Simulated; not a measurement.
# Dy2Ru4Si4, PBE: a self-consistent calculation at fixed positions

Program: an electronic-structure code (development build), plane waves with its own PAW datasets. The cell matches entry 1527149 of the Crystallography Open Database, at 1.002 times its volume per atom.

## Input

Lengths are in Å, energies in eV and positions fractional. Keys for the starting density, mixing and convergence are left out.

```yaml
crystal:
  lattice:
    - [0.0, 4.13365895, 0.0]
    - [2.06682948, -2.06682948, 4.7030252]
    - [-4.13365895, 0.0, 9.40605039]
  atoms:
    - { symbol: Dy, position: [0.0, 0.0, 0.0], spin: 5.0 }
    - { symbol: Dy, position: [0.5, 0.0, 0.5], spin: -5.0 }
    - { symbol: Ru, position: [0.125, 0.25, 0.625], spin: 2.0 }
    - { symbol: Ru, position: [0.625, 0.25, 0.125], spin: -2.0 }
    - { symbol: Ru, position: [0.375, 0.75, 0.875], spin: 2.0 }
    - { symbol: Ru, position: [0.875, 0.75, 0.375], spin: -2.0 }
    - { symbol: Si, position: [0.177, 0.354, 0.177] }
    - { symbol: Si, position: [0.677, 0.354, 0.677] }
    - { symbol: Si, position: [0.323, 0.646, 0.323] }
    - { symbol: Si, position: [0.823, 0.646, 0.823] }
kpoints:
  mp_grid: { grid: [5, 5, 3], shift: [0.0, 0.0, 0.5] }
magnetization:
  spin_polarized: true
scf:
  occupations: { method: fermi_dirac }
hamiltonian:
  pseudopotentials: { kind: paw }
  xc: pbe
basis:
  ecutwfc: 420
```

## Result

- Free energy: -47276.5650 eV per cell, -4727.6565 eV per atom (its zero depends on the PAW datasets)
- Energy extrapolated to zero smearing: -47276.3729 eV per cell
- Valence electrons: 120
- k-points at the start of the run: 24
- Spin: collinear
- Total spin moment of the cell: about 0.0 μB

Electrons near each atom are the smooth valence density's integral over a sphere (radii in Å: Dy 1.40, Ru 1.40, Si 1.40). The spheres may overlap, only waves up to 11 Å⁻¹ are summed, and the values aren't ionic charges. The spin moments are the program's own, from other spheres that don't overlap.

| Atom | Electrons | Spin moment, μB |
|---|---|---|
| Dy 1 | 17.80 | 4.73 |
| Dy 2 | 17.80 | -4.73 |
| Ru 3 | 15.74 | 0.00 |
| Ru 4 | 15.74 | 0.00 |
| Ru 5 | 15.74 | 0.00 |
| Ru 6 | 15.74 | 0.00 |
| Si 7 | 4.26 | 0.00 |
| Si 8 | 4.26 | 0.00 |
| Si 9 | 4.26 | 0.00 |
| Si 10 | 4.26 | 0.00 |

Long-wave Fourier components of the smooth valence density, as its integral over the cell times exp(-iG·r), in electrons:

| h k l | d, Å | Re | Im |
|---|---|---|---|
| 0 1 2 | 4.703 | -22.2 | 0.00 |
| 0 1 0 | 3.784 | 24.6 | 0.00 |
| 0 0 2 | 3.784 | 24.6 | 0.00 |
| 1 -1 -1 | 3.784 | 24.6 | 0.00 |
| 1 0 1 | 3.784 | 24.6 | 0.00 |
| 1 0 -1 | 2.923 | -9.20 | 0.00 |
| 1 -1 1 | 2.923 | -9.20 | 0.00 |
| 0 2 2 | 2.498 | 23.8 | 0.00 |
| 1 1 3 | 2.498 | 23.8 | 0.00 |
| 1 -2 -3 | 2.498 | 23.8 | 0.00 |
| 0 1 4 | 2.498 | 23.8 | 0.00 |
| 1 -2 -1 | 2.482 | 52.5 | 0.00 |
| 1 1 1 | 2.482 | 52.5 | 0.00 |
| 1 0 3 | 2.482 | 52.5 | 0.00 |

This state isn't known to be the ground state. An open f shell has many self-consistent states, and a run often ends in a higher one.
